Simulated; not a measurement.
# SmTl, r2SCAN: a self-consistent calculation at fixed positions

Program: an electronic-structure code (development build), plane waves with its own PAW datasets. The cell is a known structure type with other elements put in, at an estimated volume. It was generated, and needn't be a real material.

## Input

Lengths are in Å, energies in eV and positions fractional. Keys for the starting density, mixing and convergence are left out.

```yaml
crystal:
  lattice:
    - [0.0, 3.146781, 3.146781]
    - [3.146781, 0.0, 3.146781]
    - [3.146781, 3.146781, 0.0]
  atoms:
    - { symbol: Sm, position: [0.0, 0.0, 0.0] }
    - { symbol: Tl, position: [0.5, 0.5, 0.5] }
kpoints:
  mp_grid: { grid: [5, 5, 5], shift: [0.0, 0.0, 0.0] }
magnetization:
  spin_polarized: false
scf:
  occupations: { method: fermi_dirac }
  lower_state_search: standard
hamiltonian:
  pseudopotentials: { kind: paw }
  xc: r2scan
basis:
  ecutwfc: 500
```

## Result

- Free energy: -19712.0361 eV per cell, -9856.0180 eV per atom (its zero depends on the PAW datasets)
- Energy extrapolated to zero smearing: -19711.9407 eV per cell
- Valence electrons: 29
- k-points at the start of the run: 63 (the crystal's symmetry wasn't imposed)
- Spin: not polarised

Electrons near each atom are the smooth valence density's integral over a sphere (radii in Å: Sm 1.40, Tl 1.40). The spheres may overlap, only waves up to 11 Å⁻¹ are summed, and the values aren't ionic charges.

| Atom | Electrons |
|---|---|
| Sm 1 | 13.67 |
| Tl 2 | 11.46 |

Long-wave Fourier components of the smooth valence density, as its integral over the cell times exp(-iG·r), in electrons:

| h k l | d, Å | Re | Im |
|---|---|---|---|
| 0 1 0 | 3.634 | 1.86 | 0.00 |
| 1 0 0 | 3.634 | 1.86 | 0.00 |
| 0 0 1 | 3.634 | 1.86 | 0.00 |
| 1 1 1 | 3.634 | 1.86 | 0.00 |
| 0 1 1 | 3.147 | 16.2 | 0.00 |
| 1 0 1 | 3.147 | 16.2 | 0.00 |
| 1 1 0 | 3.147 | 16.2 | 0.00 |
| 1 2 1 | 2.225 | 10.7 | 0.00 |
| 2 1 1 | 2.225 | 10.7 | 0.00 |
| 0 1 -1 | 2.225 | 10.7 | 0.00 |
| 1 0 -1 | 2.225 | 10.7 | 0.00 |
| 1 1 2 | 2.225 | 10.7 | 0.00 |
| 1 -1 0 | 2.225 | 10.7 | 0.00 |
| 0 1 2 | 1.898 | 1.32 | 0.00 |

This state isn't known to be the ground state.
